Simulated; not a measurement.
# Mo6Sn2, PBE: a self-consistent calculation at fixed positions

Program: an electronic-structure code (development build), plane waves with its own PAW datasets. The cell is disordered. It was generated, and needn't be a real material.

## Input

Lengths are in Å, energies in eV and positions fractional. Keys for the starting density, mixing and convergence are left out.

```yaml
crystal:
  lattice:
    - [5.606073, -0.312757, -0.676818]
    - [-0.237718, 4.95636, -0.365978]
    - [1.107225, 0.953744, 4.97782]
  atoms:
    - { symbol: Mo, position: [0.376298, 0.528295, 0.392632] }
    - { symbol: Mo, position: [0.734964, 0.8974, 0.171288] }
    - { symbol: Mo, position: [0.481507, 0.280183, 0.97159] }
    - { symbol: Mo, position: [0.396052, 0.787139, 0.816391] }
    - { symbol: Mo, position: [0.011848, 0.506205, 0.096617] }
    - { symbol: Mo, position: [0.743838, 0.253036, 0.521608] }
    - { symbol: Sn, position: [0.834604, 0.741206, 0.644236] }
    - { symbol: Sn, position: [0.07319, 0.120637, 0.813161] }
kpoints:
  mp_grid: { grid: [3, 4, 4], shift: [0.5, 0.0, 0.5] }
magnetization:
  spin_polarized: false
scf:
  occupations: { method: fermi_dirac }
  lower_state_search: "off"
hamiltonian:
  pseudopotentials: { kind: paw }
  xc: pbe
basis:
  ecutwfc: 420
```

## Result

- Free energy: -41775.9686 eV per cell, -5221.9961 eV per atom (its zero depends on the PAW datasets)
- Energy extrapolated to zero smearing: -41775.8325 eV per cell
- Valence electrons: 112
- k-points at the start of the run: 24
- Spin: not polarised

Electrons near each atom are the smooth valence density's integral over a sphere (radii in Å: Mo 1.40, Sn 1.40). The spheres may overlap, only waves up to 11 Å⁻¹ are summed, and the values aren't ionic charges.

| Atom | Electrons |
|---|---|
| Mo 1 | 12.67 |
| Mo 2 | 12.92 |
| Mo 3 | 12.82 |
| Mo 4 | 12.94 |
| Mo 5 | 12.82 |
| Mo 6 | 12.95 |
| Sn 7 | 12.84 |
| Sn 8 | 12.94 |

Long-wave Fourier components of the smooth valence density, as its integral over the cell times exp(-iG·r), in electrons:

| h k l | d, Å | Re | Im |
|---|---|---|---|
| 1 0 0 | 5.604 | -2.66 | 10.6 |
| 0 0 1 | 5.136 | 7.70 | 9.75 |
| 0 1 0 | 4.923 | -5.26 | 1.32 |
| 1 0 1 | 3.984 | 6.54 | -8.07 |
| 1 -1 0 | 3.904 | 4.39 | 10.3 |
| 0 1 1 | 3.770 | 4.72 | 9.41 |
| 1 0 -1 | 3.616 | -4.18 | -13.1 |
| 1 1 0 | 3.522 | 0.72 | 9.09 |
| 0 1 -1 | 3.371 | 5.58 | -13.9 |
| 1 -1 -1 | 3.140 | -10.2 | -7.34 |
| 1 1 1 | 3.117 | 3.43 | 5.54 |
| 1 -1 1 | 3.078 | 6.75 | 1.86 |
| 2 0 0 | 2.802 | 2.82 | 13.3 |
| 1 1 -1 | 2.731 | -28.3 | -5.85 |

This state isn't known to be the ground state.
